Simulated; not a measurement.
# Nb4H8, a composed functional: a self-consistent calculation at fixed positions

Program: an electronic-structure code (development build), plane waves with its own PAW datasets. The cell is strained, with displaced atoms. It was generated, and needn't be a real material.

## Input

Lengths are in Å, energies in eV and positions fractional. Keys for the starting density, mixing and convergence are left out.

```yaml
crystal:
  lattice:
    - [-2.20336, 2.231574, 4.524289]
    - [2.175127, -2.123931, 4.456352]
    - [2.202357, 2.190867, 0.019852]
  atoms:
    - { symbol: Nb, position: [0.999816, 0.988013, 0.025469] }
    - { symbol: Nb, position: [0.00764, 0.487307, 0.503905] }
    - { symbol: Nb, position: [0.484822, 0.004429, 0.510418] }
    - { symbol: Nb, position: [0.500845, 0.49587, 0.007086] }
    - { symbol: H, position: [0.127301, 0.130867, 0.500299] }
    - { symbol: H, position: [0.128122, 0.62551, 0.989497] }
    - { symbol: H, position: [0.628979, 0.108294, 0.994986] }
    - { symbol: H, position: [0.637266, 0.630758, 0.509209] }
    - { symbol: H, position: [0.371548, 0.369484, 0.478898] }
    - { symbol: H, position: [0.387156, 0.863978, 0.006281] }
    - { symbol: H, position: [0.872946, 0.367118, 0.029241] }
    - { symbol: H, position: [0.864957, 0.884147, 0.505148] }
kpoints:
  mp_grid: { grid: [4, 4, 6], shift: [0.0, 0.5, 0.0] }
magnetization:
  spin_polarized: false
scf:
  occupations: { method: fermi_dirac }
  lower_state_search: "off"
hamiltonian:
  pseudopotentials: { kind: paw }
  xc: { exchange: r2scan, correlation: pbe }
basis:
  ecutwfc: 500
```

## Result

- Free energy: -18383.6059 eV per cell, -1531.9672 eV per atom (its zero depends on the PAW datasets)
- Energy extrapolated to zero smearing: -18383.5479 eV per cell
- Valence electrons: 60
- k-points at the start of the run: 48
- Spin: not polarised

Electrons near each atom are the smooth valence density's integral over a sphere (radii in Å: Nb 1.40, H 0.66). The spheres may overlap, only waves up to 11 Å⁻¹ are summed, and the values aren't ionic charges.

| Atom | Electrons |
|---|---|
| Nb 1 | 11.72 |
| Nb 2 | 11.74 |
| Nb 3 | 11.78 |
| Nb 4 | 11.69 |
| H 5 | 0.84 |
| H 6 | 0.82 |
| H 7 | 0.81 |
| H 8 | 0.80 |
| H 9 | 0.84 |
| H 10 | 0.83 |
| H 11 | 0.81 |
| H 12 | 0.81 |

Long-wave Fourier components of the smooth valence density, as its integral over the cell times exp(-iG·r), in electrons:

| h k l | d, Å | Re | Im |
|---|---|---|---|
| 1 0 0 | 5.140 | 0.00 | -1.30 |
| 0 1 0 | 5.037 | 0.11 | -0.58 |
| 1 1 0 | 4.489 | -0.20 | -0.02 |
| 0 0 1 | 3.106 | -0.11 | -0.94 |
| 1 -1 0 | 3.087 | 0.09 | -0.42 |
| 2 1 0 | 2.716 | 0.08 | 1.45 |
| 1 2 0 | 2.671 | -0.13 | 1.17 |
| 1 0 1 | 2.662 | -0.12 | -0.04 |
| 0 1 1 | 2.658 | -0.19 | 0.71 |
| 1 0 -1 | 2.655 | -0.18 | 1.81 |
| 0 1 -1 | 2.630 | 0.00 | 1.36 |
| 2 0 0 | 2.570 | 22.0 | 0.49 |
| 1 1 1 | 2.570 | 22.4 | -0.55 |
| 1 1 -1 | 2.539 | 22.0 | 2.72 |

This state isn't known to be the ground state.
